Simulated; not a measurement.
# TlIn, LDA: a self-consistent calculation at fixed positions

Program: an electronic-structure code (development build), plane waves with its own PAW datasets. The cell is a known structure type with other elements put in, at an estimated volume. It was generated, and needn't be a real material.

## Input

Lengths are in Å, energies in eV and positions fractional. Keys for the starting density, mixing and convergence are left out.

```yaml
crystal:
  lattice:
    - [0.0, 3.249981, 3.249981]
    - [3.249981, 0.0, 3.249981]
    - [3.249981, 3.249981, 0.0]
  atoms:
    - { symbol: Tl, position: [0.25, 0.25, 0.25] }
    - { symbol: In, position: [0.0, 0.0, 0.0] }
kpoints:
  mp_grid: { grid: [5, 5, 5], shift: [0.0, 0.0, 0.0] }
magnetization:
  spin_polarized: false
scf:
  occupations: { method: fermi_dirac }
  lower_state_search: "off"
hamiltonian:
  pseudopotentials: { kind: paw }
  xc: lda
basis:
  ecutwfc: 420
```

## Result

- Free energy: -16602.9602 eV per cell, -8301.4801 eV per atom (its zero depends on the PAW datasets)
- Energy extrapolated to zero smearing: -16602.9297 eV per cell
- Valence electrons: 26
- k-points at the start of the run: 10
- Spin: not polarised

Electrons near each atom are the smooth valence density's integral over a sphere (radii in Å: Tl 1.40, In 1.40). The spheres may overlap, only waves up to 11 Å⁻¹ are summed, and the values aren't ionic charges.

| Atom | Electrons |
|---|---|
| Tl 1 | 11.39 |
| In 2 | 11.51 |

Long-wave Fourier components of the smooth valence density, as its integral over the cell times exp(-iG·r), in electrons:

| h k l | d, Å | Re | Im |
|---|---|---|---|
| 0 1 0 | 3.753 | 8.90 | -8.44 |
| 1 0 0 | 3.753 | 8.90 | -8.44 |
| 0 0 1 | 3.753 | 8.90 | -8.44 |
| 1 1 1 | 3.753 | 8.90 | 8.44 |
| 1 1 0 | 3.250 | 0.58 | 0.00 |
| 0 1 1 | 3.250 | 0.58 | 0.00 |
| 1 0 1 | 3.250 | 0.58 | 0.00 |
| 1 -1 0 | 2.298 | 10.5 | 0.00 |
| 0 1 -1 | 2.298 | 10.5 | 0.00 |
| 1 0 -1 | 2.298 | 10.5 | 0.00 |
| 1 2 1 | 2.298 | 10.5 | 0.00 |
| 2 1 1 | 2.298 | 10.5 | 0.00 |
| 1 1 2 | 2.298 | 10.5 | 0.00 |
| 2 2 1 | 1.960 | 4.57 | -3.60 |

This state isn't known to be the ground state.
